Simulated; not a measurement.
# Rb2Fe4Br6, LDA: a self-consistent calculation at fixed positions

Program: an electronic-structure code (development build), plane waves with its own PAW datasets. The cell is a known structure type with other elements put in, at an estimated volume. It was generated, and needn't be a real material.

## Input

Lengths are in Å, energies in eV and positions fractional. Keys for the starting density, mixing and convergence are left out.

```yaml
crystal:
  lattice:
    - [4.94776527, 6.1890926, 0.0]
    - [4.94776527, -6.1890926, 0.0]
    - [0.0, 0.0, -5.82751556]
  atoms:
    - { symbol: Rb, position: [0.678, 0.322, 0.75] }
    - { symbol: Rb, position: [0.322, 0.678, 0.25] }
    - { symbol: Fe, position: [0.844, 0.844, 0.0] }
    - { symbol: Fe, position: [0.156, 0.156, 0.5] }
    - { symbol: Fe, position: [0.156, 0.156, 0.0] }
    - { symbol: Fe, position: [0.844, 0.844, 0.5] }
    - { symbol: Br, position: [0.1181, 0.8819, 0.75] }
    - { symbol: Br, position: [0.8819, 0.1181, 0.25] }
    - { symbol: Br, position: [0.596, 0.8332, 0.75] }
    - { symbol: Br, position: [0.404, 0.1668, 0.25] }
    - { symbol: Br, position: [0.8332, 0.596, 0.25] }
    - { symbol: Br, position: [0.1668, 0.404, 0.75] }
kpoints:
  mp_grid: { grid: [3, 3, 3], shift: [0.5, 0.5, 0.5] }
magnetization:
  spin_polarized: false
scf:
  occupations: { method: fermi_dirac }
  lower_state_search: "off"
hamiltonian:
  pseudopotentials: { kind: paw }
  xc: lda
basis:
  ecutwfc: 420
```

## Result

- Free energy: -40184.4578 eV per cell, -3348.7048 eV per atom (its zero depends on the PAW datasets)
- Energy extrapolated to zero smearing: -40184.0135 eV per cell
- Valence electrons: 124
- k-points at the start of the run: 8
- Spin: not polarised

Electrons near each atom are the smooth valence density's integral over a sphere (radii in Å: Rb 1.40, Fe 1.40, Br 1.40). The spheres may overlap, only waves up to 11 Å⁻¹ are summed, and the values aren't ionic charges.

| Atom | Electrons |
|---|---|
| Rb 1 | 7.42 |
| Rb 2 | 7.42 |
| Fe 3 | 15.46 |
| Fe 4 | 15.46 |
| Fe 5 | 15.46 |
| Fe 6 | 15.46 |
| Br 7 | 6.10 |
| Br 8 | 6.10 |
| Br 9 | 6.13 |
| Br 10 | 6.13 |
| Br 11 | 6.13 |
| Br 12 | 6.13 |

Long-wave Fourier components of the smooth valence density, as its integral over the cell times exp(-iG·r), in electrons:

| h k l | d, Å | Re | Im |
|---|---|---|---|
| 0 1 0 | 7.729 | 31.9 | 0.00 |
| 1 0 0 | 7.729 | 31.9 | 0.00 |
| 1 -1 0 | 6.189 | 52.5 | 0.00 |
| 1 1 0 | 4.948 | -16.8 | 0.00 |
| 0 1 1 | 4.653 | 1.69 | 0.00 |
| 0 1 -1 | 4.653 | -1.69 | 0.00 |
| 1 0 1 | 4.653 | -1.69 | 0.00 |
| 1 0 -1 | 4.653 | 1.69 | 0.00 |
| 0 2 0 | 3.865 | -26.7 | 0.00 |
| 2 0 0 | 3.865 | -26.7 | 0.00 |
| 1 -2 0 | 3.808 | 36.3 | 0.00 |
| 2 -1 0 | 3.808 | 36.3 | 0.00 |
| 0 2 1 | 3.221 | -24.8 | 0.00 |
| 0 2 -1 | 3.221 | 24.8 | 0.00 |

This state isn't known to be the ground state.
